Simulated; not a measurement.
# In2Li2O4, PBE: a self-consistent calculation at fixed positions

Program: an electronic-structure code (development build), plane waves with its own PAW datasets. The cell is strained, with displaced atoms. It was generated, and needn't be a real material.

## Input

Lengths are in Å, energies in eV and positions fractional. Keys for the starting density, mixing and convergence are left out.

```yaml
crystal:
  lattice:
    - [-0.008445, 4.355973, -0.006976]
    - [4.329474, -0.008445, -0.018995]
    - [2.180794, 2.181212, -4.637822]
  atoms:
    - { symbol: In, position: [0.980505, 0.998052, 0.008721] }
    - { symbol: In, position: [0.739639, 0.247956, 0.505218] }
    - { symbol: Li, position: [0.50246, 0.498099, 0.989204] }
    - { symbol: Li, position: [0.260459, 0.75029, 0.50599] }
    - { symbol: O, position: [0.255444, 0.267554, 0.510488] }
    - { symbol: O, position: [0.001239, 0.493795, 0.014827] }
    - { symbol: O, position: [0.494801, 0.998035, 0.000988] }
    - { symbol: O, position: [0.734105, 0.758129, 0.499193] }
kpoints:
  mp_grid: { grid: [5, 5, 4], shift: [0.0, 0.5, 0.0] }
magnetization:
  spin_polarized: false
scf:
  occupations: { method: fermi_dirac }
  lower_state_search: "off"
hamiltonian:
  pseudopotentials: { kind: paw }
  xc: pbe
basis:
  ecutwfc: 420
```

## Result

- Free energy: -13878.2643 eV per cell, -1734.7830 eV per atom (its zero depends on the PAW datasets)
- Energy extrapolated to zero smearing: -13878.2643 eV per cell
- Valence electrons: 56
- k-points at the start of the run: 51
- Spin: not polarised

Electrons near each atom are the smooth valence density's integral over a sphere (radii in Å: In 1.40, Li 1.40, O 0.95). The spheres may overlap, only waves up to 11 Å⁻¹ are summed, and the values aren't ionic charges.

| Atom | Electrons |
|---|---|
| In 1 | 11.62 |
| In 2 | 11.64 |
| Li 3 | 3.07 |
| Li 4 | 3.12 |
| O 5 | 5.67 |
| O 6 | 5.67 |
| O 7 | 5.67 |
| O 8 | 5.68 |

Long-wave Fourier components of the smooth valence density, as the integral over the cell of the density times exp(-iG·r), in electrons:

| h k l | d, Å | Re | Im |
|---|---|---|---|
| 0 0 1 | 4.625 | -0.03 | -0.18 |
| 1 0 1 | 3.946 | 8.46 | -7.09 |
| 1 0 0 | 3.936 | 5.41 | 7.80 |
| 0 1 1 | 3.934 | 7.69 | 6.60 |
| 0 1 0 | 3.908 | 6.70 | -6.92 |
| 1 -1 0 | 3.077 | -0.09 | 1.71 |
| 1 1 1 | 3.065 | -0.10 | -0.01 |
| 1 -1 -1 | 2.566 | 0.37 | -0.04 |
| 1 1 2 | 2.565 | 0.58 | 1.58 |
| 1 -1 1 | 2.557 | 0.47 | 0.21 |
| 1 1 0 | 2.545 | 0.37 | 1.33 |
| 0 1 2 | 2.522 | 3.70 | -4.83 |
| 1 0 2 | 2.520 | 3.27 | 3.75 |
| 1 0 -1 | 2.513 | 5.46 | -3.14 |

This state isn't known to be the ground state.
